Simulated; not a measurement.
# F3Sn3, r2SCAN: a self-consistent calculation at fixed positions

Program: an electronic-structure code (development build), plane waves with its own PAW datasets. The cell is a known structure type with other elements put in, then strained and with its atoms displaced. It was generated, and needn't be a real material.

## Input

Lengths are in Å, energies in eV and positions fractional. Keys for the starting density, mixing and convergence are left out.

```yaml
crystal:
  lattice:
    - [5.098239, 0.081236, -0.030864]
    - [0.049968, 3.149437, -0.003448]
    - [-1.955776, -0.038576, 7.230998]
  atoms:
    - { symbol: F, position: [0.260989, 0.564331, 0.346018] }
    - { symbol: F, position: [0.743703, 0.530445, 0.672687] }
    - { symbol: Sn, position: [0.238868, 0.001275, 0.646658] }
    - { symbol: Sn, position: [0.741268, 0.971988, 0.316394] }
    - { symbol: F, position: [0.504657, 0.496828, 0.991806] }
    - { symbol: Sn, position: [0.028462, 0.001034, 0.022755] }
kpoints:
  mp_grid: { grid: [4, 6, 3], shift: [0.0, 0.5, 0.5] }
magnetization:
  spin_polarized: false
scf:
  occupations: { method: cold, width: 0.0808 }
  lower_state_search: "off"
hamiltonian:
  pseudopotentials: { kind: paw }
  xc: r2scan
basis:
  ecutwfc: 500
```

## Result

- Free energy: -20542.9524 eV per cell, -3423.8254 eV per atom (its zero depends on the PAW datasets)
- Energy extrapolated to zero smearing: -20542.9534 eV per cell
- Valence electrons: 63
- k-points at the start of the run: 36
- Spin: not polarised

Electrons near each atom are the smooth valence density's integral over a sphere (radii in Å: F 0.96, Sn 1.40). The spheres may overlap, only waves up to 11 Å⁻¹ are summed, and the values aren't ionic charges.

| Atom | Electrons |
|---|---|
| F 1 | 6.65 |
| F 2 | 6.63 |
| Sn 3 | 11.90 |
| Sn 4 | 11.99 |
| F 5 | 6.64 |
| Sn 6 | 11.96 |

Long-wave Fourier components of the smooth valence density, as its integral over the cell times exp(-iG·r), in electrons:

| h k l | d, Å | Re | Im |
|---|---|---|---|
| 0 0 1 | 7.219 | -0.46 | -2.42 |
| 1 0 0 | 4.912 | 3.86 | -1.62 |
| 1 0 -1 | 4.683 | -2.95 | 1.61 |
| 1 0 1 | 3.635 | 8.77 | 0.38 |
| 0 0 2 | 3.610 | 0.66 | -3.41 |
| 1 0 -2 | 3.369 | 8.11 | -1.91 |
| 0 1 0 | 3.148 | 8.34 | 4.51 |
| 0 1 -1 | 2.888 | -2.33 | 0.49 |
| 0 1 1 | 2.884 | 1.92 | -5.18 |
| 1 1 0 | 2.688 | 12.8 | -2.07 |
| 1 1 -1 | 2.650 | -8.70 | 1.46 |
| 1 -1 0 | 2.615 | 13.1 | -1.62 |
| 1 0 2 | 2.597 | -1.41 | -8.52 |
| 1 -1 -1 | 2.577 | -8.51 | -1.73 |

This state isn't known to be the ground state.
